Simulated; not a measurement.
# Sn8Pd2, r2SCAN with spin-orbit coupling: a self-consistent calculation at fixed positions

Program: an electronic-structure code (development build), plane waves with its own PAW datasets. The cell is a known structure type with other elements put in, at an estimated volume. It was generated, and needn't be a real material.

## Input

Lengths are in Å, energies in eV and positions fractional. Keys for the starting density, mixing and convergence are left out.

```yaml
crystal:
  lattice:
    - [-6.391273, 0.0, 0.0]
    - [0.0, -6.420247, 0.0]
    - [0.0, 3.210123, 5.685405]
  atoms:
    - { symbol: Sn, position: [0.827, 0.798, 0.25] }
    - { symbol: Sn, position: [0.173, 0.452, 0.25] }
    - { symbol: Sn, position: [0.673, 0.298, 0.25] }
    - { symbol: Sn, position: [0.327, 0.952, 0.25] }
    - { symbol: Pd, position: [0.0, 0.0, 0.0] }
    - { symbol: Pd, position: [0.5, 0.5, 0.0] }
    - { symbol: Sn, position: [0.673, 0.702, 0.75] }
    - { symbol: Sn, position: [0.327, 0.048, 0.75] }
    - { symbol: Sn, position: [0.827, 0.202, 0.75] }
    - { symbol: Sn, position: [0.173, 0.548, 0.75] }
kpoints:
  mp_grid: { grid: [3, 3, 3], shift: [0.0, 0.0, 0.5] }
magnetization:
  noncollinear: true
  spin_orbit: true
scf:
  occupations: { method: fermi_dirac }
hamiltonian:
  pseudopotentials: { kind: paw_fr }
  xc: r2scan
basis:
  ecutwfc: 500
```

## Result

- Free energy: -62185.9800 eV per cell, -6218.5980 eV per atom (its zero depends on the PAW datasets)
- Energy extrapolated to zero smearing: -62185.9280 eV per cell
- Valence electrons: 148
- k-points at the start of the run: 8
- Spin: spinor wavefunctions, with every site's spin moment under 0.01 μB

Electrons near each atom are the smooth valence density's integral over a sphere (radii in Å: Sn 1.40, Pd 1.40). The spheres may overlap, only waves up to 11 Å⁻¹ are summed, and the values aren't ionic charges.

| Atom | Electrons |
|---|---|
| Sn 1 | 12.24 |
| Sn 2 | 12.24 |
| Sn 3 | 12.24 |
| Sn 4 | 12.24 |
| Pd 5 | 17.51 |
| Pd 6 | 17.51 |
| Sn 7 | 12.24 |
| Sn 8 | 12.24 |
| Sn 9 | 12.24 |
| Sn 10 | 12.24 |

Long-wave Fourier components of the smooth valence density, as its integral over the cell times exp(-iG·r), in electrons:

| h k l | d, Å | Re | Im |
|---|---|---|---|
| 0 0 1 | 5.685 | 31.6 | 0.00 |
| 1 1 0 | 4.208 | 16.0 | 0.00 |
| 1 1 -1 | 4.208 | 16.0 | 0.00 |
| 1 -1 0 | 4.208 | 16.0 | 0.00 |
| 1 -1 1 | 4.208 | 16.0 | 0.00 |
| 0 2 -1 | 3.210 | -14.5 | 0.00 |
| 2 0 0 | 3.196 | -14.4 | 0.00 |
| 1 1 1 | 2.907 | 32.5 | 0.00 |
| 1 1 -2 | 2.907 | 32.5 | 0.00 |
| 1 -1 2 | 2.907 | 32.5 | 0.00 |
| 1 -1 -1 | 2.907 | 32.5 | 0.00 |
| 0 0 2 | 2.843 | -39.7 | 0.00 |
| 0 2 0 | 2.795 | 22.0 | 0.00 |
| 0 2 -2 | 2.795 | 22.0 | 0.00 |

This state isn't known to be the ground state.
